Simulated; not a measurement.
# GeK2Cl6, a composed functional: a self-consistent calculation at fixed positions

Program: an electronic-structure code (development build), plane waves with its own PAW datasets. The cell is a known structure type with other elements put in, then strained and with its atoms displaced. It was generated, and needn't be a real material.

## Input

Lengths are in Å, energies in eV and positions fractional. Keys for the starting density, mixing and convergence are left out.

```yaml
crystal:
  lattice:
    - [-0.001032, 4.803432, 4.856567]
    - [4.854446, -0.018588, 4.874123]
    - [4.884473, 4.851015, -0.048615]
  atoms:
    - { symbol: Ge, position: [0.987744, 0.013241, 0.992081] }
    - { symbol: K, position: [0.245176, 0.250964, 0.270867] }
    - { symbol: K, position: [0.747512, 0.752799, 0.758012] }
    - { symbol: Cl, position: [0.766808, 0.240673, 0.248664] }
    - { symbol: Cl, position: [0.248066, 0.758762, 0.228661] }
    - { symbol: Cl, position: [0.248412, 0.757182, 0.757477] }
    - { symbol: Cl, position: [0.73769, 0.242992, 0.781521] }
    - { symbol: Cl, position: [0.237907, 0.252903, 0.751966] }
    - { symbol: Cl, position: [0.738794, 0.764439, 0.249435] }
kpoints:
  mp_grid: { grid: [2, 2, 2], shift: [0, 0, 0] }
magnetization:
  spin_polarized: false
scf:
  occupations: { method: fermi_dirac }
hamiltonian:
  pseudopotentials: { kind: paw }
  xc:
    exchange: pbe
    correlation: pbe
    exx: { coeff: 0.106, omega: 0.249 }
basis:
  ecutwfc: 420
```

## Result

The hybrid ran on the mesh above. Its free energy and density were then corrected to a 3×3×3 mesh, by adding the change that a PBE run showed between the two meshes.

- Free energy: -13862.3150 eV per cell, -1540.2572 eV per atom (its zero depends on the PAW datasets)
- Valence electrons: 74
- k-points at the start of the run: 8
- Spin: not polarised

Electrons near each atom are the smooth valence density's integral over a sphere (radii in Å: Ge 1.40, K 1.40, Cl 1.28). The spheres may overlap, only waves up to 11 Å⁻¹ are summed, and the values aren't ionic charges.

| Atom | Electrons |
|---|---|
| Ge 1 | 12.93 |
| K 2 | 7.80 |
| K 3 | 7.79 |
| Cl 4 | 6.22 |
| Cl 5 | 6.20 |
| Cl 6 | 6.21 |
| Cl 7 | 6.24 |
| Cl 8 | 6.21 |
| Cl 9 | 6.20 |

Long-wave Fourier components of the smooth valence density, as its integral over the cell times exp(-iG·r), in electrons:

| h k l | d, Å | Re | Im |
|---|---|---|---|
| 0 0 1 | 5.667 | 13.9 | 0.51 |
| 0 1 0 | 5.620 | 13.8 | -0.95 |
| 1 0 0 | 5.593 | 12.5 | 0.83 |
| 1 1 1 | 5.592 | 14.1 | 0.44 |
| 1 1 0 | 4.889 | 8.62 | -0.46 |
| 0 1 1 | 4.870 | 8.69 | 0.12 |
| 1 0 1 | 4.836 | 8.70 | 2.29 |
| 0 1 -1 | 3.462 | 13.1 | -0.05 |
| 1 0 -1 | 3.461 | 12.7 | 1.76 |
| 1 1 2 | 3.442 | 13.0 | -0.01 |
| 1 2 1 | 3.439 | 12.9 | -0.64 |
| 1 -1 0 | 3.421 | 12.8 | 3.10 |
| 2 1 1 | 3.415 | 12.8 | -1.45 |
| 1 1 -1 | 2.962 | 11.5 | -0.36 |

This state isn't known to be the ground state.
